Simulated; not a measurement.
# Si4Ir4La2, a composed functional: a self-consistent calculation at fixed positions

Program: an electronic-structure code (development build), plane waves with its own PAW datasets. The cell is a slab in vacuum. It was generated, and needn't be a real material.

## Input

Lengths are in Å, energies in eV and positions fractional. Keys for the starting density, mixing and convergence are left out.

```yaml
crystal:
  lattice:
    - [4.179634, 0.0, 0.0]
    - [0.04758, 4.145246, 0.0]
    - [0.0, 0.0, 26.17788419]
  atoms:
    - { symbol: Si, position: [0.559048, 0.552088, 0.37504257] }
    - { symbol: Si, position: [0.113968, 0.999799, 0.58002505] }
    - { symbol: Si, position: [0.110548, 0.989455, 0.47081727] }
    - { symbol: Si, position: [0.687806, 0.492281, 0.67529843] }
    - { symbol: Ir, position: [0.120817, 0.538086, 0.42392921] }
    - { symbol: Ir, position: [0.660292, 0.021936, 0.62149646] }
    - { symbol: Ir, position: [0.596496, 0.036888, 0.42939948] }
    - { symbol: Ir, position: [0.141594, 0.521385, 0.62570271] }
    - { symbol: La, position: [0.071429, 0.017996, 0.32470157] }
    - { symbol: La, position: [0.636674, 0.527082, 0.52569896] }
kpoints:
  mp_grid: { grid: [4, 4, 1], shift: [0.0, 0.5, 0.0] }
magnetization:
  spin_polarized: false
scf:
  occupations: { method: fermi_dirac, width: 0.0497 }
  lower_state_search: "off"
hamiltonian:
  pseudopotentials: { kind: paw }
  xc:
    exchange: { pbe: { weight: 1.0, kappa: 1.221, mu: 0.2072 } }
    correlation: lda
efield:
  axis: 3
  dipole_correction: true
  amplitude: -0.258
basis:
  ecutwfc: 420
```

## Result

- Free energy: -63281.0229 eV per cell, -6328.1023 eV per atom (its zero depends on the PAW datasets)
- Energy extrapolated to zero smearing: -63281.0076 eV per cell
- Valence electrons: 106
- k-points at the start of the run: 8
- Spin: not polarised

Electrons near each atom are the smooth valence density's integral over a sphere (radii in Å: Si 1.40, Ir 1.40, La 1.40). The spheres may overlap, only waves up to 11 Å⁻¹ are summed, and the values aren't ionic charges.

| Atom | Electrons |
|---|---|
| Si 1 | 3.81 |
| Si 2 | 4.16 |
| Si 3 | 4.10 |
| Si 4 | 3.51 |
| Ir 5 | 16.29 |
| Ir 6 | 16.23 |
| Ir 7 | 16.21 |
| Ir 8 | 16.19 |
| La 9 | 8.21 |
| La 10 | 8.26 |

Long-wave Fourier components of the smooth valence density, as its integral over the cell times exp(-iG·r), in electrons:

| h k l | d, Å | Re | Im |
|---|---|---|---|
| 0 0 1 | 26.178 | -81.8 | 2.71 |
| 0 0 2 | 13.089 | 27.5 | -2.67 |
| 0 0 3 | 8.726 | 19.6 | -3.69 |
| 0 0 4 | 6.545 | -37.1 | 16.7 |
| 0 0 5 | 5.236 | 29.6 | -29.5 |
| 0 0 6 | 4.363 | -14.6 | 31.1 |
| 1 0 0 | 4.179 | 1.83 | 1.41 |
| 0 1 0 | 4.145 | 0.02 | 1.21 |
| 1 0 1 | 4.127 | -4.31 | -4.90 |
| 1 0 -1 | 4.127 | 5.90 | 1.08 |
| 0 1 1 | 4.094 | 1.25 | -7.13 |
| 0 1 -1 | 4.094 | 1.28 | 4.52 |
| 1 0 2 | 3.981 | 0.25 | 4.66 |
| 1 0 -2 | 3.981 | -11.6 | 1.22 |

This state isn't known to be the ground state.
